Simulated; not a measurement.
# Ba2CuMoO6, a composed functional: a self-consistent calculation at fixed positions

Program: an electronic-structure code (development build), plane waves with its own PAW datasets. The cell is a known structure type with other elements put in, at an estimated volume. It was generated, and needn't be a real material.

## Input

Lengths are in Å, energies in eV and positions fractional. Keys for the starting density, mixing and convergence are left out.

```yaml
crystal:
  lattice:
    - [0.0, 5.549813, 0.0]
    - [5.549813, 0.0, 0.0]
    - [2.774907, 2.774907, -4.306985]
  atoms:
    - { symbol: Ba, position: [0.75, 0.25, 0.5] }
    - { symbol: Ba, position: [0.25, 0.75, 0.5] }
    - { symbol: Cu, position: [0.0, 0.0, 0.0] }
    - { symbol: Mo, position: [0.5, 0.5, 0.0] }
    - { symbol: O, position: [0.238, 0.272, 0.0] }
    - { symbol: O, position: [0.272, 0.762, 0.0] }
    - { symbol: O, position: [0.762, 0.728, 0.0] }
    - { symbol: O, position: [0.728, 0.238, 0.0] }
    - { symbol: O, position: [0.28, 0.28, 0.44] }
    - { symbol: O, position: [0.72, 0.72, 0.56] }
kpoints:
  mp_grid: { grid: [2, 2, 3], shift: [0, 0, 0] }
magnetization:
  spin_polarized: false
scf:
  occupations: { method: fermi_dirac }
hamiltonian:
  pseudopotentials: { kind: paw }
  xc:
    exchange: pbe
    correlation: pbe
    exx: { coeff: 0.127, omega: 0.328 }
basis:
  ecutwfc: 420
```

## Result

The hybrid ran on the mesh above. Its free energy and density were then corrected to a 4×4×4 mesh, by adding the change that a PBE run showed between the two meshes.

- Free energy: -26895.4722 eV per cell, -2689.5472 eV per atom (its zero depends on the PAW datasets)
- Valence electrons: 89
- k-points at the start of the run: 8
- Spin: not polarised

Electrons near each atom are the smooth valence density's integral over a sphere (radii in Å: Ba 1.40, Cu 1.40, Mo 1.40, O 0.95). The spheres may overlap, only waves up to 11 Å⁻¹ are summed, and the values aren't ionic charges.

| Atom | Electrons |
|---|---|
| Ba 1 | 7.39 |
| Ba 2 | 7.39 |
| Cu 3 | 18.74 |
| Mo 4 | 13.81 |
| O 5 | 5.72 |
| O 6 | 5.72 |
| O 7 | 5.72 |
| O 8 | 5.72 |
| O 9 | 5.74 |
| O 10 | 5.74 |

Long-wave Fourier components of the smooth valence density, as its integral over the cell times exp(-iG·r), in electrons:

| h k l | d, Å | Re | Im |
|---|---|---|---|
| 0 1 1 | 4.665 | 3.62 | 0.00 |
| 1 0 1 | 4.665 | 3.62 | 0.00 |
| 0 1 0 | 4.665 | 3.61 | 0.00 |
| 1 0 0 | 4.665 | 3.61 | 0.00 |
| 0 0 1 | 4.307 | 26.2 | 0.00 |
| 1 1 1 | 3.924 | 25.1 | 0.00 |
| 1 -1 0 | 3.924 | 25.1 | 0.00 |
| 1 1 2 | 2.901 | 19.4 | 0.00 |
| 1 -1 1 | 2.901 | 19.4 | 0.00 |
| 1 -1 -1 | 2.901 | 19.4 | 0.00 |
| 1 1 0 | 2.901 | 19.4 | 0.00 |
| 0 2 1 | 2.775 | 18.6 | 0.00 |
| 2 0 1 | 2.775 | 18.6 | 0.00 |
| 0 1 2 | 2.550 | 10.9 | 0.00 |

This state isn't known to be the ground state.
